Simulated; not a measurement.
# ZnTb, revPBE with spin-orbit coupling: a self-consistent calculation at fixed positions

Program: an electronic-structure code (development build), plane waves with its own PAW datasets. The cell matches entry 1541249 of the Crystallography Open Database, at 0.967 times its volume per atom.

## Input

Lengths are in Å, energies in eV and positions fractional. Keys for the starting density, mixing and convergence are left out.

```yaml
crystal:
  lattice:
    - [3.53038311, 0.0, 0.0]
    - [0.0, 3.53038311, 0.0]
    - [0.0, 0.0, 3.53038311]
  atoms:
    - { symbol: Zn, position: [0.5, 0.5, 0.5] }
    - { symbol: Tb, position: [0.0, 0.0, 0.0], spin: 6, spin_axis: [0.0, 0.0, 1.0] }
kpoints:
  mp_grid: { grid: [5, 5, 5], shift: [0.0, 0.0, 0.0] }
magnetization:
  noncollinear: true
  spin_orbit: true
scf:
  occupations: { method: gaussian, width: 0.0484 }
hamiltonian:
  pseudopotentials: { kind: paw_fr }
  xc: revpbe
basis:
  ecutwfc: 420
```

## Result

- Free energy: -13286.2196 eV per cell, -6643.1098 eV per atom (its zero depends on the PAW datasets)
- Energy extrapolated to zero smearing: -13286.2139 eV per cell
- Valence electrons: 31
- k-points at the start of the run: 18
- Spin: spinor wavefunctions
- Total spin moment of the cell: about (0.0, 0.0, 6.4) μB

Electrons near each atom are the smooth valence density's integral over a sphere (radii in Å: Zn 1.40, Tb 1.40). The spheres may overlap, only waves up to 11 Å⁻¹ are summed, and the values aren't ionic charges. The spin moments are the program's own, under a smooth weight round each atom that overlaps its neighbours', so an atom can show some of a neighbour's spin and they needn't add up to the total.

| Atom | Electrons | Spin moment (x, y, z), μB |
|---|---|---|
| Zn 1 | 11.33 | 0.00, 0.00, 0.06 |
| Tb 2 | 16.85 | 0.00, 0.00, 5.70 |

Long-wave Fourier components of the smooth valence density, as its integral over the cell times exp(-iG·r), in electrons:

| h k l | d, Å | Re | Im |
|---|---|---|---|
| 0 0 1 | 3.530 | 3.71 | 0.00 |
| 0 1 0 | 3.530 | 3.71 | 0.00 |
| 1 0 0 | 3.530 | 3.71 | 0.00 |
| 0 1 1 | 2.496 | 17.3 | 0.00 |
| 0 1 -1 | 2.496 | 17.3 | 0.00 |
| 1 0 1 | 2.496 | 17.3 | 0.00 |
| 1 0 -1 | 2.496 | 17.3 | 0.00 |
| 1 1 0 | 2.496 | 17.3 | 0.00 |
| 1 -1 0 | 2.496 | 17.3 | 0.00 |
| 1 1 1 | 2.038 | 1.50 | 0.00 |
| 1 1 -1 | 2.038 | 1.50 | 0.00 |
| 1 -1 1 | 2.038 | 1.50 | 0.00 |
| 1 -1 -1 | 2.038 | 1.50 | 0.00 |
| 0 0 2 | 1.765 | 12.1 | 0.00 |

A later search on this cell and these settings reached a state 3.5 meV per atom lower, so the state above isn't the ground state. An open f shell has many self-consistent states, and a run often ends in a higher one.
